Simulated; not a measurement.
# BrBi2O4Yb, PBE: a self-consistent calculation at fixed positions

Program: an electronic-structure code (development build), plane waves with its own PAW datasets. The cell is disordered. It was generated, and needn't be a real material.

## Input

Lengths are in Å, energies in eV and positions fractional. Keys for the starting density, mixing and convergence are left out.

```yaml
crystal:
  lattice:
    - [5.554159, -0.220725, -0.086381]
    - [0.020001, 4.714124, 0.395902]
    - [-0.766231, 0.400937, 5.613359]
  atoms:
    - { symbol: Br, position: [0.163409, 0.159696, 0.835309] }
    - { symbol: Bi, position: [0.793446, 0.393401, 0.412917] }
    - { symbol: Bi, position: [0.273398, 0.18717, 0.353468] }
    - { symbol: O, position: [0.169326, 0.679942, 0.503042] }
    - { symbol: O, position: [0.156817, 0.63382, 0.895716] }
    - { symbol: O, position: [0.526202, 0.322634, 0.027672] }
    - { symbol: O, position: [0.459241, 0.72696, 0.352013] }
    - { symbol: Yb, position: [0.652199, 0.85928, 0.819592] }
kpoints:
  mp_grid: { grid: [4, 4, 3], shift: [0.0, 0.0, 0.0] }
magnetization:
  spin_polarized: false
scf:
  occupations: { method: fermi_dirac }
  lower_state_search: "off"
hamiltonian:
  pseudopotentials: { kind: paw }
  xc: pbe
basis:
  ecutwfc: 420
```

## Result

- Free energy: -43632.6694 eV per cell, -5454.0837 eV per atom (its zero depends on the PAW datasets)
- Energy extrapolated to zero smearing: -43632.5575 eV per cell
- Valence electrons: 85
- k-points at the start of the run: 26
- Spin: not polarised

Electrons near each atom are the smooth valence density's integral over a sphere (radii in Å: Br 1.40, Bi 1.40, O 0.95, Yb 1.40). The spheres may overlap, only waves up to 11 Å⁻¹ are summed, and the values aren't ionic charges.

| Atom | Electrons |
|---|---|
| Br 1 | 6.09 |
| Bi 2 | 12.77 |
| Bi 3 | 12.69 |
| O 4 | 5.40 |
| O 5 | 5.34 |
| O 6 | 5.49 |
| O 7 | 5.45 |
| Yb 8 | 21.84 |

Long-wave Fourier components of the smooth valence density, as its integral over the cell times exp(-iG·r), in electrons:

| h k l | d, Å | Re | Im |
|---|---|---|---|
| 0 0 1 | 5.550 | -4.89 | 5.76 |
| 1 0 0 | 5.493 | -12.9 | 2.23 |
| 0 1 0 | 4.675 | 1.71 | 3.54 |
| 1 0 -1 | 4.233 | 4.81 | 6.70 |
| 0 1 1 | 3.870 | -11.6 | 18.5 |
| 1 0 1 | 3.642 | -18.6 | 3.41 |
| 1 -1 0 | 3.584 | -0.11 | 7.57 |
| 1 1 0 | 3.537 | -15.8 | -4.45 |
| 1 -1 -1 | 3.351 | 26.5 | 5.63 |
| 0 1 -1 | 3.339 | 25.3 | -6.05 |
| 1 1 1 | 3.005 | -15.2 | -0.14 |
| 1 1 -1 | 2.961 | 3.92 | 24.6 |
| 0 0 2 | 2.775 | -1.72 | 33.8 |
| 1 -1 1 | 2.757 | -9.96 | 7.99 |

This state isn't known to be the ground state.
